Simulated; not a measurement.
# Mg2Fe4F8, PBE: a self-consistent calculation at fixed positions

Program: an electronic-structure code (development build), plane waves with its own PAW datasets. The cell is a known structure type with other elements put in, at an estimated volume. It was generated, and needn't be a real material.

## Input

Lengths are in Å, energies in eV and positions fractional. Keys for the starting density, mixing and convergence are left out.

```yaml
crystal:
  lattice:
    - [0.0, 4.51902, 4.51902]
    - [4.51902, 0.0, 4.51902]
    - [4.51902, 4.51902, 0.0]
  atoms:
    - { symbol: Mg, position: [0.125, 0.125, 0.125] }
    - { symbol: Mg, position: [0.875, 0.875, 0.875] }
    - { symbol: Fe, position: [0.5, 0.5, 0.5] }
    - { symbol: Fe, position: [0.0, 0.5, 0.5] }
    - { symbol: Fe, position: [0.5, 0.5, 0.0] }
    - { symbol: Fe, position: [0.5, 0.0, 0.5] }
    - { symbol: F, position: [0.2605, 0.2605, 0.2605] }
    - { symbol: F, position: [0.2815, 0.7395, 0.7395] }
    - { symbol: F, position: [0.2605, 0.2605, 0.7185] }
    - { symbol: F, position: [0.7395, 0.2815, 0.7395] }
    - { symbol: F, position: [0.7185, 0.2605, 0.2605] }
    - { symbol: F, position: [0.7395, 0.7395, 0.7395] }
    - { symbol: F, position: [0.2605, 0.7185, 0.2605] }
    - { symbol: F, position: [0.7395, 0.7395, 0.2815] }
kpoints:
  mp_grid: { grid: [4, 4, 4], shift: [0.0, 0.0, 0.0] }
magnetization:
  spin_polarized: false
scf:
  occupations: { method: fermi_dirac }
  lower_state_search: "off"
hamiltonian:
  pseudopotentials: { kind: paw }
  xc: pbe
basis:
  ecutwfc: 420
```

## Result

- Free energy: -28229.4536 eV per cell, -2016.3895 eV per atom (its zero depends on the PAW datasets)
- Energy extrapolated to zero smearing: -28229.1019 eV per cell
- Valence electrons: 140
- k-points at the start of the run: 8
- Spin: not polarised

Electrons near each atom are the smooth valence density's integral over a sphere (radii in Å: Mg 1.40, Fe 1.40, F 0.96). The spheres may overlap, only waves up to 11 Å⁻¹ are summed, and the values aren't ionic charges.

| Atom | Electrons |
|---|---|
| Mg 1 | 8.96 |
| Mg 2 | 8.96 |
| Fe 3 | 15.35 |
| Fe 4 | 15.35 |
| Fe 5 | 15.35 |
| Fe 6 | 15.35 |
| F 7 | 6.69 |
| F 8 | 6.69 |
| F 9 | 6.69 |
| F 10 | 6.69 |
| F 11 | 6.69 |
| F 12 | 6.69 |
| F 13 | 6.69 |
| F 14 | 6.69 |

Long-wave Fourier components of the smooth valence density, as its integral over the cell times exp(-iG·r), in electrons:

| h k l | d, Å | Re | Im |
|---|---|---|---|
| 0 0 1 | 5.218 | -21.2 | 0.00 |
| 0 1 0 | 5.218 | -21.2 | 0.00 |
| 1 0 0 | 5.218 | -21.2 | 0.00 |
| 1 1 1 | 5.218 | 21.2 | 0.00 |
| 1 2 1 | 3.195 | -15.1 | 0.00 |
| 2 1 1 | 3.195 | -15.1 | 0.00 |
| 0 1 -1 | 3.195 | 15.1 | 0.00 |
| 1 0 -1 | 3.195 | 15.1 | 0.00 |
| 1 1 2 | 3.195 | -15.1 | 0.00 |
| 1 -1 0 | 3.195 | 15.1 | 0.00 |
| 0 1 2 | 2.725 | -29.9 | 0.00 |
| 0 2 1 | 2.725 | -29.9 | 0.00 |
| 1 0 2 | 2.725 | -29.9 | 0.00 |
| 1 1 -1 | 2.725 | 29.9 | 0.00 |

This state isn't known to be the ground state.
